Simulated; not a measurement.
# S6Sn2Cu4, r2SCAN with spin-orbit coupling: a self-consistent calculation at fixed positions

Program: an electronic-structure code (development build), plane waves with its own PAW datasets. The cell is a known structure type with other elements put in, at an estimated volume. It was generated, and needn't be a real material.

## Input

Lengths are in Å, energies in eV and positions fractional. Keys for the starting density, mixing and convergence are left out.

```yaml
crystal:
  lattice:
    - [3.334727, 5.767351, 0.0]
    - [3.334727, -5.767351, 0.0]
    - [2.185431, 0.0, -6.279243]
  atoms:
    - { symbol: S, position: [0.762, 0.244, 0.014] }
    - { symbol: S, position: [0.244, 0.762, 0.514] }
    - { symbol: Sn, position: [0.454, 0.272, 0.893] }
    - { symbol: Sn, position: [0.272, 0.454, 0.393] }
    - { symbol: S, position: [0.052, 0.896, 0.015] }
    - { symbol: S, position: [0.896, 0.052, 0.515] }
    - { symbol: Cu, position: [0.788, 0.952, 0.884] }
    - { symbol: Cu, position: [0.952, 0.788, 0.384] }
    - { symbol: Cu, position: [0.628, 0.114, 0.384] }
    - { symbol: Cu, position: [0.114, 0.628, 0.884] }
    - { symbol: S, position: [0.409, 0.591, 0.0] }
    - { symbol: S, position: [0.591, 0.409, 0.5] }
kpoints:
  mp_grid: { grid: [3, 3, 3], shift: [0.5, 0.5, 0.5] }
magnetization:
  noncollinear: true
  spin_orbit: true
scf:
  occupations: { method: fermi_dirac }
hamiltonian:
  pseudopotentials: { kind: paw_fr }
  xc: r2scan
basis:
  ecutwfc: 500
```

## Result

- Free energy: -44013.1425 eV per cell, -3667.7619 eV per atom (its zero depends on the PAW datasets)
- Energy extrapolated to zero smearing: -44013.1364 eV per cell
- Valence electrons: 140
- k-points at the start of the run: 10
- Spin: spinor wavefunctions, with every site's spin moment under 0.01 μB

Electrons near each atom are the smooth valence density's integral over a sphere (radii in Å: S 1.32, Sn 1.40, Cu 1.40). The spheres may overlap, only waves up to 11 Å⁻¹ are summed, and the values aren't ionic charges.

| Atom | Electrons |
|---|---|
| S 1 | 5.46 |
| S 2 | 5.46 |
| Sn 3 | 12.31 |
| Sn 4 | 12.31 |
| S 5 | 5.48 |
| S 6 | 5.48 |
| Cu 7 | 18.76 |
| Cu 8 | 18.76 |
| Cu 9 | 18.71 |
| Cu 10 | 18.71 |
| S 11 | 5.44 |
| S 12 | 5.44 |

Long-wave Fourier components of the smooth valence density, as its integral over the cell times exp(-iG·r), in electrons:

| h k l | d, Å | Re | Im |
|---|---|---|---|
| 1 -1 0 | 5.767 | -7.54 | 0.00 |
| 0 1 0 | 5.528 | 10.2 | 9.94 |
| 1 0 0 | 5.528 | 10.2 | 9.94 |
| 0 1 1 | 4.911 | -6.64 | 0.29 |
| 1 0 1 | 4.911 | 6.64 | -0.29 |
| 1 -1 1 | 4.248 | -5.86 | 5.84 |
| 1 -1 -1 | 4.248 | 5.86 | 5.84 |
| 0 1 -1 | 3.659 | 0.34 | 5.98 |
| 1 0 -1 | 3.659 | -0.34 | -5.98 |
| 1 -2 0 | 3.282 | -0.13 | 0.35 |
| 2 -1 0 | 3.282 | -0.13 | -0.35 |
| 1 1 0 | 3.149 | 10.9 | 77.7 |
| 0 1 2 | 3.148 | -8.76 | 9.22 |
| 1 0 2 | 3.148 | -8.76 | 9.22 |

This state isn't known to be the ground state.
